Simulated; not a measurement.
# SnLuSe2, PBE: a self-consistent calculation at fixed positions

Program: an electronic-structure code (development build), plane waves with its own PAW datasets. The cell is a known structure type with other elements put in, then strained and with its atoms displaced. It was generated, and needn't be a real material.

## Input

Lengths are in Å, energies in eV and positions fractional. Keys for the starting density, mixing and convergence are left out.

```yaml
crystal:
  lattice:
    - [0.000316, 3.522532, 3.474307]
    - [3.571995, 0.020946, 3.453677]
    - [3.626807, 3.556714, -0.033866]
  atoms:
    - { symbol: Sn, position: [0.55701, 0.509378, 0.382061] }
    - { symbol: Lu, position: [0.031958, 0.98179, 0.907401] }
    - { symbol: Se, position: [0.220897, 0.273806, 0.187421] }
    - { symbol: Se, position: [0.715051, 0.767745, 0.737519] }
kpoints:
  mp_grid: { grid: [5, 5, 4], shift: [0.0, 0.0, 0.5] }
magnetization:
  spin_polarized: false
scf:
  occupations: { method: gaussian, width: 0.0862 }
  lower_state_search: "off"
hamiltonian:
  pseudopotentials: { kind: paw }
  xc: pbe
basis:
  ecutwfc: 420
```

## Result

- Free energy: -31697.4945 eV per cell, -7924.3736 eV per atom (its zero depends on the PAW datasets)
- Energy extrapolated to zero smearing: -31697.4899 eV per cell
- Valence electrons: 71
- k-points at the start of the run: 50
- Spin: not polarised

Electrons near each atom are the smooth valence density's integral over a sphere (radii in Å: Sn 1.40, Lu 1.40, Se 1.40). The spheres may overlap, only waves up to 11 Å⁻¹ are summed, and the values aren't ionic charges.

| Atom | Electrons |
|---|---|
| Sn 1 | 12.24 |
| Lu 2 | 22.79 |
| Se 3 | 15.12 |
| Se 4 | 15.14 |

Long-wave Fourier components of the smooth valence density, as its integral over the cell times exp(-iG·r), in electrons:

| h k l | d, Å | Re | Im |
|---|---|---|---|
| 0 0 1 | 4.129 | 13.1 | 5.06 |
| 1 0 0 | 4.077 | 9.51 | -0.56 |
| 1 1 1 | 4.077 | 4.94 | 5.30 |
| 0 1 0 | 4.046 | 9.11 | 2.94 |
| 0 1 1 | 3.599 | -2.22 | 15.5 |
| 1 0 1 | 3.529 | 4.34 | 0.31 |
| 1 1 0 | 3.481 | 3.02 | -6.98 |
| 1 1 2 | 2.539 | 26.6 | 29.2 |
| 1 0 -1 | 2.521 | 32.9 | -17.5 |
| 1 -1 0 | 2.500 | 39.1 | -0.47 |
| 1 2 1 | 2.483 | 37.5 | 13.7 |
| 0 1 -1 | 2.482 | 35.7 | -18.4 |
| 2 1 1 | 2.474 | 37.6 | 13.3 |
| 0 1 2 | 2.179 | -1.63 | 5.67 |

This state isn't known to be the ground state.
